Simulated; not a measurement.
# Yb2Rh2Ge2, PBE: a self-consistent calculation at fixed positions

Program: an electronic-structure code (development build), plane waves with its own PAW datasets. The cell is a known structure type with other elements put in, then strained and with its atoms displaced. It was generated, and needn't be a real material.

## Input

Lengths are in Å, energies in eV and positions fractional. Keys for the starting density, mixing and convergence are left out.

```yaml
crystal:
  lattice:
    - [2.140794, 3.752023, -0.048329]
    - [-2.033046, 3.689814, -0.0037]
    - [-0.077263, -0.052005, 7.140156]
  atoms:
    - { symbol: Yb, position: [0.929505, 0.989518, 0.973274] }
    - { symbol: Yb, position: [0.007823, 0.037251, 0.470121] }
    - { symbol: Rh, position: [0.368587, 0.296377, 0.280294] }
    - { symbol: Rh, position: [0.644021, 0.652639, 0.780433] }
    - { symbol: Ge, position: [0.27845, 0.345618, 0.738976] }
    - { symbol: Ge, position: [0.694054, 0.6398, 0.260191] }
kpoints:
  mp_grid: { grid: [5, 5, 3], shift: [0.5, 0.5, 0.5] }
magnetization:
  spin_polarized: false
scf:
  occupations: { method: fermi_dirac, width: 0.1342 }
  lower_state_search: "off"
hamiltonian:
  pseudopotentials: { kind: paw }
  xc: pbe
basis:
  ecutwfc: 420
```

## Result

- Free energy: -48989.0835 eV per cell, -8164.8472 eV per atom (its zero depends on the PAW datasets)
- Energy extrapolated to zero smearing: -48988.8425 eV per cell
- Valence electrons: 110
- k-points at the start of the run: 38
- Spin: not polarised

Electrons near each atom are the smooth valence density's integral over a sphere (radii in Å: Yb 1.40, Rh 1.40, Ge 1.40). The spheres may overlap, only waves up to 11 Å⁻¹ are summed, and the values aren't ionic charges.

| Atom | Electrons |
|---|---|
| Yb 1 | 22.19 |
| Yb 2 | 22.27 |
| Rh 3 | 16.54 |
| Rh 4 | 16.51 |
| Ge 5 | 13.27 |
| Ge 6 | 13.33 |

Long-wave Fourier components of the smooth valence density, as its integral over the cell times exp(-iG·r), in electrons:

| h k l | d, Å | Re | Im |
|---|---|---|---|
| 0 0 1 | 7.138 | -1.64 | -0.44 |
| 1 1 0 | 3.719 | 10.6 | 0.84 |
| 1 0 0 | 3.685 | 13.1 | 7.14 |
| 0 1 0 | 3.594 | 12.3 | -5.34 |
| 0 0 2 | 3.569 | -9.92 | 21.6 |
| 1 1 -1 | 3.317 | -2.55 | 9.39 |
| 1 0 -1 | 3.309 | -1.94 | 9.83 |
| 1 1 1 | 3.280 | 2.25 | 8.95 |
| 1 0 1 | 3.241 | -0.17 | 13.2 |
| 0 1 1 | 3.225 | -4.17 | 6.20 |
| 0 1 -1 | 3.195 | 5.40 | 11.6 |
| 1 0 -2 | 2.597 | 46.7 | 0.03 |
| 1 1 -2 | 2.593 | 41.8 | -1.85 |
| 1 1 2 | 2.558 | 44.0 | 12.2 |

This state isn't known to be the ground state.
